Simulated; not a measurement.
# H8Cr4, PBE: a self-consistent calculation at fixed positions

Program: an electronic-structure code (development build), plane waves with its own PAW datasets. The cell is a slab in vacuum. It was generated, and needn't be a real material.

## Input

Lengths are in Å, energies in eV and positions fractional. Keys for the starting density, mixing and convergence are left out.

```yaml
crystal:
  lattice:
    - [2.741645, 0.0, 0.0]
    - [-1.349625, 2.378146, 0.0]
    - [0.0, 0.0, 23.73032]
  atoms:
    - { symbol: H, position: [0.262691, 0.669883, 0.015344] }
    - { symbol: H, position: [0.607065, 0.334185, 0.111012] }
    - { symbol: H, position: [0.887932, 0.990336, 0.207178] }
    - { symbol: H, position: [0.26836, 0.665049, 0.299186] }
    - { symbol: H, position: [0.010455, 0.039314, 0.068605] }
    - { symbol: H, position: [0.293851, 0.689052, 0.152585] }
    - { symbol: H, position: [0.645812, 0.469147, 0.255398] }
    - { symbol: H, position: [0.956708, 0.125575, 0.350623] }
    - { symbol: Cr, position: [0.218347, 0.688016, 0.089163] }
    - { symbol: Cr, position: [0.586922, 0.407947, 0.176764] }
    - { symbol: Cr, position: [0.902965, 0.000722, 0.280935] }
    - { symbol: Cr, position: [0.351964, 0.764005, 0.365071] }
kpoints:
  mp_grid: { grid: [7, 7, 1], shift: [0.5, 0.5, 0.0] }
magnetization:
  spin_polarized: false
scf:
  occupations: { method: cold, width: 0.2499 }
  lower_state_search: "off"
hamiltonian:
  pseudopotentials: { kind: paw }
  xc: pbe
basis:
  ecutwfc: 420
```

## Result

- Free energy: -13631.7990 eV per cell, -1135.9833 eV per atom (its zero depends on the PAW datasets)
- Energy extrapolated to zero smearing: -13631.8049 eV per cell
- Valence electrons: 64
- k-points at the start of the run: 25
- Spin: not polarised

Electrons near each atom are the smooth valence density's integral over a sphere (radii in Å: H 0.66, Cr 1.40). The spheres may overlap, only waves up to 11 Å⁻¹ are summed, and the values aren't ionic charges.

| Atom | Electrons |
|---|---|
| H 1 | 0.58 |
| H 2 | 0.91 |
| H 3 | 0.82 |
| H 4 | 0.92 |
| H 5 | 0.85 |
| H 6 | 0.94 |
| H 7 | 0.88 |
| H 8 | 0.93 |
| Cr 9 | 14.79 |
| Cr 10 | 14.61 |
| Cr 11 | 14.81 |
| Cr 12 | 14.17 |

Long-wave Fourier components of the smooth valence density, as the integral over the cell of the density times exp(-iG·r), in electrons:

| h k l | d, Å | Re | Im |
|---|---|---|---|
| 0 0 1 | 23.730 | 8.64 | -49.5 |
| 0 0 2 | 11.865 | -18.0 | -6.13 |
| 0 0 3 | 7.910 | 4.63 | -7.34 |
| 0 0 4 | 5.933 | -14.2 | -11.3 |
| 0 0 5 | 4.746 | -7.26 | 7.66 |
| 0 0 6 | 3.955 | -0.24 | -1.90 |
| 0 0 7 | 3.390 | -5.97 | 2.20 |
| 0 0 8 | 2.966 | -1.28 | -0.50 |
| 0 0 9 | 2.637 | -14.3 | 5.12 |
| 1 0 0 | 2.384 | -2.85 | -5.64 |
| 0 1 0 | 2.378 | -1.14 | 11.1 |
| 0 0 10 | 2.373 | 5.01 | 26.1 |
| 1 0 1 | 2.373 | -0.55 | 0.14 |
| 1 0 -1 | 2.373 | 0.58 | -4.02 |

This state isn't known to be the ground state. Spin polarisation was switched off, and a magnetic state may lie much lower.
